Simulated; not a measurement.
# SeLi2, BLYP: a self-consistent calculation at fixed positions

Program: an electronic-structure code (development build), plane waves with its own PAW datasets. The cell matches entry 1011373 of the Crystallography Open Database, at 1.025 times its volume per atom.

## Input

Lengths are in Å, energies in eV and positions fractional. Keys for the starting density, mixing and convergence are left out.

```yaml
crystal:
  lattice:
    - [0.0, 3.027572, 3.027572]
    - [3.027572, 0.0, 3.027572]
    - [3.027572, 3.027572, 0.0]
  atoms:
    - { symbol: Se, position: [0.0, 0.0, 0.0] }
    - { symbol: Li, position: [0.25, 0.25, 0.25] }
    - { symbol: Li, position: [0.75, 0.75, 0.75] }
kpoints:
  mp_grid: { grid: [5, 5, 5], shift: [0.0, 0.0, 0.0] }
magnetization:
  spin_polarized: false
scf:
  occupations: { method: fermi_dirac }
  lower_state_search: "off"
hamiltonian:
  pseudopotentials: { kind: paw }
  xc: blyp
basis:
  ecutwfc: 420
```

## Result

- Free energy: -5894.2785 eV per cell, -1964.7595 eV per atom (its zero depends on the PAW datasets)
- Energy extrapolated to zero smearing: -5894.2785 eV per cell
- Valence electrons: 22
- k-points at the start of the run: 10
- Spin: not polarised

Electrons near each atom are the smooth valence density's integral over a sphere (radii in Å: Se 1.40, Li 1.40). The spheres may overlap, only waves up to 11 Å⁻¹ are summed, and the values aren't ionic charges.

| Atom | Electrons |
|---|---|
| Se 1 | 15.17 |
| Li 2 | 2.74 |
| Li 3 | 2.74 |

Long-wave Fourier components of the smooth valence density, as its integral over the cell times exp(-iG·r), in electrons:

| h k l | d, Å | Re | Im |
|---|---|---|---|
| 0 0 1 | 3.496 | 12.1 | 0.00 |
| 0 1 0 | 3.496 | 12.1 | 0.00 |
| 1 0 0 | 3.496 | 12.1 | 0.00 |
| 1 1 1 | 3.496 | 12.1 | 0.00 |
| 0 1 1 | 3.028 | 7.32 | 0.00 |
| 1 0 1 | 3.028 | 7.32 | 0.00 |
| 1 1 0 | 3.028 | 7.32 | 0.00 |
| 0 1 -1 | 2.141 | 11.4 | 0.00 |
| 1 0 -1 | 2.141 | 11.4 | 0.00 |
| 1 1 2 | 2.141 | 11.4 | 0.00 |
| 1 2 1 | 2.141 | 11.4 | 0.00 |
| 1 -1 0 | 2.141 | 11.4 | 0.00 |
| 2 1 1 | 2.141 | 11.4 | 0.00 |
| 0 1 2 | 1.826 | 6.99 | 0.00 |

This state isn't known to be the ground state.
